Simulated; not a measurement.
# YGa4Ti2, a composed functional: a self-consistent calculation at fixed positions

Program: an electronic-structure code (development build), plane waves with its own PAW datasets. The cell is strained, with displaced atoms. It was generated, and needn't be a real material.

## Input

Lengths are in Å, energies in eV and positions fractional. Keys for the starting density, mixing and convergence are left out.

```yaml
crystal:
  lattice:
    - [-3.40695, 3.403129, 2.77843]
    - [3.409212, -3.405684, 2.784325]
    - [3.413079, 3.411813, -2.781558]
  atoms:
    - { symbol: "Y", position: [0.991561, 0.002932, 0.996225] }
    - { symbol: Ga, position: [0.317413, 0.310593, 0.614733] }
    - { symbol: Ga, position: [0.300346, 0.690864, 0.992833] }
    - { symbol: Ga, position: [0.698416, 0.702296, 0.395689] }
    - { symbol: Ga, position: [0.686194, 0.289497, 0.003402] }
    - { symbol: Ti, position: [0.744362, 0.244948, 0.494432] }
    - { symbol: Ti, position: [0.244273, 0.752137, 0.503479] }
kpoints:
  mp_grid: { grid: [4, 4, 4], shift: [0.0, 0.0, 0.0] }
magnetization:
  spin_polarized: false
scf:
  occupations: { method: tetrahedron }
  lower_state_search: "off"
hamiltonian:
  pseudopotentials: { kind: paw }
  xc:
    exchange: { pbe: { weight: 1.0, kappa: 0.643, mu: 0.1049 } }
    correlation: { pbe: { weight: 1.0, beta: 0.0796 } }
basis:
  ecutwfc: 420
```

## Result

- Free energy: -23597.4785 eV per cell, -3371.0684 eV per atom (its zero depends on the PAW datasets)
- Valence electrons: 87
- k-points at the start of the run: 36
- Spin: not polarised

Electrons near each atom are the smooth valence density's integral over a sphere (radii in Å: Y 1.40, Ga 1.40, Ti 1.40). The spheres may overlap, only waves up to 11 Å⁻¹ are summed, and the values aren't ionic charges.

| Atom | Electrons |
|---|---|
| Y 1 | 8.81 |
| Ga 2 | 12.12 |
| Ga 3 | 12.11 |
| Ga 4 | 12.11 |
| Ga 5 | 12.13 |
| Ti 6 | 10.80 |
| Ti 7 | 10.79 |

Long-wave Fourier components of the smooth valence density, as its integral over the cell times exp(-iG·r), in electrons:

| h k l | d, Å | Re | Im |
|---|---|---|---|
| 0 0 1 | 4.826 | -6.43 | 0.89 |
| 1 -1 0 | 4.817 | -6.72 | 0.19 |
| 0 1 0 | 4.313 | -5.81 | -0.25 |
| 0 1 -1 | 4.311 | -5.61 | -0.55 |
| 1 0 -1 | 4.309 | -7.90 | 0.07 |
| 1 0 0 | 4.308 | -7.90 | 0.47 |
| 1 -1 -1 | 3.411 | -8.27 | 0.71 |
| 1 -1 1 | 3.408 | -8.25 | 1.84 |
| 1 1 -1 | 2.781 | 26.1 | 0.13 |
| 0 1 1 | 2.676 | 12.5 | -1.47 |
| 1 0 -2 | 2.676 | 12.5 | 0.13 |
| 0 1 -2 | 2.675 | 14.5 | -0.08 |
| 1 -2 0 | 2.674 | 12.7 | -0.91 |
| 1 0 1 | 2.674 | 14.1 | -1.16 |

This state isn't known to be the ground state.
